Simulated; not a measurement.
# Y2Rb2S4, PBE: a self-consistent calculation at fixed positions

Program: an electronic-structure code (development build), plane waves with its own PAW datasets. The cell is disordered. It was generated, and needn't be a real material.

## Input

Lengths are in Å, energies in eV and positions fractional. Keys for the starting density, mixing and convergence are left out.

```yaml
crystal:
  lattice:
    - [6.759679, -0.851982, 1.162355]
    - [-0.157235, 5.544584, -0.357531]
    - [0.31769, 0.137993, 6.508661]
  atoms:
    - { symbol: "Y", position: [0.569975, 0.431862, 0.711956] }
    - { symbol: "Y", position: [0.567528, 0.239188, 0.210427] }
    - { symbol: Rb, position: [0.968058, 0.870534, 0.441594] }
    - { symbol: Rb, position: [0.253216, 0.882475, 0.886756] }
    - { symbol: S, position: [0.842876, 0.027663, 0.896609] }
    - { symbol: S, position: [0.586416, 0.735285, 0.085813] }
    - { symbol: S, position: [0.327812, 0.594041, 0.421765] }
    - { symbol: S, position: [0.01268, 0.408981, 0.755973] }
kpoints:
  mp_grid: { grid: [3, 4, 3], shift: [0.0, 0.0, 0.5] }
magnetization:
  spin_polarized: false
scf:
  occupations: { method: fermi_dirac }
  lower_state_search: "off"
hamiltonian:
  pseudopotentials: { kind: paw }
  xc: pbe
basis:
  ecutwfc: 420
```

## Result

- Free energy: -17843.9520 eV per cell, -2230.4940 eV per atom (its zero depends on the PAW datasets)
- Energy extrapolated to zero smearing: -17843.8692 eV per cell
- Valence electrons: 64
- k-points at the start of the run: 19
- Spin: not polarised

Electrons near each atom are the smooth valence density's integral over a sphere (radii in Å: Y 1.40, Rb 1.40, S 1.32). The spheres may overlap, only waves up to 11 Å⁻¹ are summed, and the values aren't ionic charges.

| Atom | Electrons |
|---|---|
| Y 1 | 8.75 |
| Y 2 | 8.81 |
| Rb 3 | 7.49 |
| Rb 4 | 7.52 |
| S 5 | 5.32 |
| S 6 | 5.35 |
| S 7 | 5.20 |
| S 8 | 5.20 |

Long-wave Fourier components of the smooth valence density, as the integral over the cell of the density times exp(-iG·r), in electrons:

| h k l | d, Å | Re | Im |
|---|---|---|---|
| 1 0 0 | 6.671 | -8.20 | 3.68 |
| 0 0 1 | 6.368 | 2.88 | 5.35 |
| 0 1 0 | 5.485 | -1.18 | 1.68 |
| 1 0 1 | 5.178 | -3.49 | 9.44 |
| 1 -1 0 | 4.603 | 2.40 | -6.09 |
| 1 0 -1 | 4.190 | -6.66 | -3.95 |
| 0 1 -1 | 4.178 | 6.16 | 3.30 |
| 0 1 1 | 4.135 | 7.36 | -5.57 |
| 1 -1 1 | 4.035 | -5.83 | 1.88 |
| 1 1 0 | 3.946 | 16.6 | 6.31 |
| 1 1 1 | 3.543 | 5.87 | -4.63 |
| 1 -1 -1 | 3.486 | -4.83 | 1.29 |
| 2 0 0 | 3.335 | 9.03 | -4.77 |
| 2 0 1 | 3.246 | -6.18 | -6.15 |

This state isn't known to be the ground state.
